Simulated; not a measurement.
# PtF6Zn, PBEsol: a self-consistent calculation at fixed positions

Program: an electronic-structure code (development build), plane waves with its own PAW datasets. The cell is strained, with displaced atoms. It was generated, and needn't be a real material.

## Input

Lengths are in Å, energies in eV and positions fractional. Keys for the starting density, mixing and convergence are left out.

```yaml
crystal:
  lattice:
    - [2.441895, 4.305938, -0.005524]
    - [-2.489981, 4.333701, -0.022811]
    - [0.03202, -2.895013, 4.55204]
  atoms:
    - { symbol: Pt, position: [0.989971, 0.999998, 0.000124] }
    - { symbol: F, position: [0.235464, 0.646391, 0.752175] }
    - { symbol: F, position: [0.875249, 0.242389, 0.749713] }
    - { symbol: F, position: [0.66161, 0.852126, 0.749835] }
    - { symbol: F, position: [0.780263, 0.344751, 0.253793] }
    - { symbol: F, position: [0.127163, 0.773333, 0.253687] }
    - { symbol: F, position: [0.358856, 0.118208, 0.25382] }
    - { symbol: Zn, position: [0.502614, 0.493922, 0.503871] }
kpoints:
  mp_grid: { grid: [5, 5, 4], shift: [0.5, 0.5, 0.0] }
magnetization:
  spin_polarized: false
scf:
  occupations: { method: fermi_dirac }
  lower_state_search: "off"
hamiltonian:
  pseudopotentials: { kind: paw }
  xc: pbesol
basis:
  ecutwfc: 420
```

## Result

- Free energy: -20463.2100 eV per cell, -2557.9012 eV per atom (its zero depends on the PAW datasets)
- Energy extrapolated to zero smearing: -20463.2100 eV per cell
- Valence electrons: 72
- k-points at the start of the run: 51
- Spin: not polarised

Electrons near each atom are the smooth valence density's integral over a sphere (radii in Å: Pt 1.40, F 0.96, Zn 1.40). The spheres may overlap, only waves up to 11 Å⁻¹ are summed, and the values aren't ionic charges.

| Atom | Electrons |
|---|---|
| Pt 1 | 18.54 |
| F 2 | 6.79 |
| F 3 | 6.75 |
| F 4 | 6.84 |
| F 5 | 6.84 |
| F 6 | 6.78 |
| F 7 | 6.77 |
| Zn 8 | 11.94 |

Long-wave Fourier components of the smooth valence density, as the integral over the cell of the density times exp(-iG·r), in electrons:

| h k l | d, Å | Re | Im |
|---|---|---|---|
| 0 0 1 | 4.542 | 3.61 | 0.25 |
| 1 1 -1 | 4.125 | 5.78 | 0.77 |
| 0 1 0 | 4.093 | 5.84 | 0.14 |
| 1 0 0 | 4.071 | 6.79 | 1.27 |
| 0 1 -1 | 3.654 | 27.8 | 2.41 |
| 1 1 0 | 3.637 | 27.2 | -0.09 |
| 1 0 -1 | 3.609 | 27.4 | 0.71 |
| 1 1 -2 | 2.683 | 12.2 | 1.85 |
| 1 0 1 | 2.665 | 11.8 | 0.35 |
| 0 1 1 | 2.659 | 11.5 | -1.19 |
| 1 2 -1 | 2.499 | 3.92 | 1.19 |
| 2 1 -1 | 2.475 | 2.60 | 1.78 |
| 1 -1 0 | 2.466 | 3.55 | 0.21 |
| 0 1 -2 | 2.312 | -0.80 | -1.00 |

This state isn't known to be the ground state.
